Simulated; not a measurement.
# K4As4Ru2, r2SCAN with spin-orbit coupling: a self-consistent calculation at fixed positions

Program: an electronic-structure code (development build), plane waves with its own PAW datasets. The cell is a known structure type with other elements put in, at an estimated volume. It was generated, and needn't be a real material.

## Input

Lengths are in Å, energies in eV and positions fractional. Keys for the starting density, mixing and convergence are left out.

```yaml
crystal:
  lattice:
    - [6.707084, 0.0, 0.0]
    - [3.353542, -7.039063, 0.0]
    - [0.0, 0.0, -5.832671]
  atoms:
    - { symbol: K, position: [0.40888, 0.18224, 0.75] }
    - { symbol: K, position: [0.59112, 0.81776, 0.25] }
    - { symbol: K, position: [0.79154, 0.41692, 0.75] }
    - { symbol: K, position: [0.20846, 0.58308, 0.25] }
    - { symbol: As, position: [0.28591, 0.79504, 0.75] }
    - { symbol: As, position: [0.71409, 0.20496, 0.25] }
    - { symbol: As, position: [0.08095, 0.20496, 0.25] }
    - { symbol: As, position: [0.91905, 0.79504, 0.75] }
    - { symbol: Ru, position: [0.0, 0.0, 0.0] }
    - { symbol: Ru, position: [0.0, 0.0, 0.5] }
kpoints:
  mp_grid: { grid: [3, 3, 3], shift: [0.0, 0.5, 0.0] }
magnetization:
  noncollinear: true
  spin_orbit: true
scf:
  occupations: { method: fermi_dirac, width: 0.0186 }
hamiltonian:
  pseudopotentials: { kind: paw_fr }
  xc: r2scan
basis:
  ecutwfc: 500
```

## Result

- Free energy: -37385.0532 eV per cell, -3738.5053 eV per atom (its zero depends on the PAW datasets)
- Energy extrapolated to zero smearing: -37385.0449 eV per cell
- Valence electrons: 128
- k-points at the start of the run: 8
- Spin: spinor wavefunctions, with every site's spin moment under 0.01 μB

Electrons near each atom are the smooth valence density's integral over a sphere (radii in Å: K 1.40, As 1.40, Ru 1.40). The spheres may overlap, only waves up to 11 Å⁻¹ are summed, and the values aren't ionic charges.

| Atom | Electrons |
|---|---|
| K 1 | 7.82 |
| K 2 | 7.82 |
| K 3 | 7.86 |
| K 4 | 7.86 |
| As 5 | 14.31 |
| As 6 | 14.31 |
| As 7 | 14.31 |
| As 8 | 14.31 |
| Ru 9 | 15.39 |
| Ru 10 | 15.39 |

Long-wave Fourier components of the smooth valence density, as its integral over the cell times exp(-iG·r), in electrons:

| h k l | d, Å | Re | Im |
|---|---|---|---|
| 0 1 0 | 7.039 | 37.5 | 0.00 |
| 1 0 0 | 6.055 | 37.0 | 0.00 |
| 1 1 0 | 6.055 | 37.0 | 0.00 |
| 0 1 1 | 4.491 | -28.8 | 0.00 |
| 0 1 -1 | 4.491 | 28.8 | 0.00 |
| 1 0 1 | 4.201 | 6.12 | 0.00 |
| 1 0 -1 | 4.201 | -6.12 | 0.00 |
| 1 1 1 | 4.201 | -6.12 | 0.00 |
| 1 1 -1 | 4.201 | 6.12 | 0.00 |
| 1 -1 0 | 3.845 | 9.76 | 0.00 |
| 1 2 0 | 3.845 | 9.76 | 0.00 |
| 0 2 0 | 3.519 | -17.4 | 0.00 |
| 2 1 0 | 3.353 | 13.9 | 0.00 |
| 1 -1 1 | 3.210 | 33.9 | 0.00 |

A later search on this cell and these settings reached a state 37 meV per atom lower, so the state above isn't the ground state.
